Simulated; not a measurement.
# NbKO3, a composed functional: a self-consistent calculation at fixed positions

Program: an electronic-structure code (development build), plane waves with its own PAW datasets. The cell is strained, with displaced atoms. It was generated, and needn't be a real material.

## Input

Lengths are in Å, energies in eV and positions fractional. Keys for the starting density, mixing and convergence are left out.

```yaml
crystal:
  lattice:
    - [-2.88092, 0.079097, 3.08993]
    - [0.02334, -4.040442, -0.086576]
    - [2.76635, 0.045612, 2.975821]
  atoms:
    - { symbol: Nb, position: [0.001604, 0.002297, 0.998394] }
    - { symbol: K, position: [0.52026, 0.49788, 0.510932] }
    - { symbol: O, position: [0.016834, 0.500763, 0.019404] }
    - { symbol: O, position: [0.02744, 0.007826, 0.545768] }
    - { symbol: O, position: [0.535688, 0.006528, 0.034805] }
kpoints:
  mp_grid: { grid: [4, 5, 5], shift: [0.5, 0.0, 0.0] }
magnetization:
  spin_polarized: false
scf:
  occupations: { method: fermi_dirac, width: 0.0673 }
  lower_state_search: "off"
hamiltonian:
  pseudopotentials: { kind: paw }
  xc: { exchange: b88, correlation: vwn5 }
basis:
  ecutwfc: 420
```

## Result

- Free energy: -7911.2126 eV per cell, -1582.2425 eV per atom (its zero depends on the PAW datasets)
- Energy extrapolated to zero smearing: -7911.2126 eV per cell
- Valence electrons: 40
- k-points at the start of the run: 50
- Spin: not polarised

Electrons near each atom are the smooth valence density's integral over a sphere (radii in Å: Nb 1.40, K 1.40, O 0.95). The spheres may overlap, only waves up to 11 Å⁻¹ are summed, and the values aren't ionic charges.

| Atom | Electrons |
|---|---|
| Nb 1 | 11.82 |
| K 2 | 7.90 |
| O 3 | 5.76 |
| O 4 | 5.79 |
| O 5 | 5.71 |

Long-wave Fourier components of the smooth valence density, as the integral over the cell of the density times exp(-iG·r), in electrons:

| h k l | d, Å | Re | Im |
|---|---|---|---|
| 1 0 0 | 4.212 | 7.65 | 0.47 |
| 0 0 1 | 4.052 | 7.55 | 0.26 |
| 0 1 0 | 4.038 | 7.39 | -0.65 |
| 1 0 1 | 3.029 | 7.92 | 2.06 |
| 1 -1 0 | 2.970 | 7.02 | 0.09 |
| 0 1 -1 | 2.890 | 6.86 | -0.58 |
| 1 1 0 | 2.862 | 6.76 | 0.00 |
| 0 1 1 | 2.832 | 6.76 | 0.63 |
| 1 0 -1 | 2.822 | 6.64 | -0.82 |
| 1 -1 1 | 2.473 | -9.78 | 4.98 |
| 1 1 1 | 2.376 | -9.12 | 5.16 |
| 1 -1 -1 | 2.325 | -9.92 | -0.57 |
| 1 1 -1 | 2.302 | -9.86 | -0.12 |
| 2 0 0 | 2.106 | 16.6 | -4.17 |

This state isn't known to be the ground state.
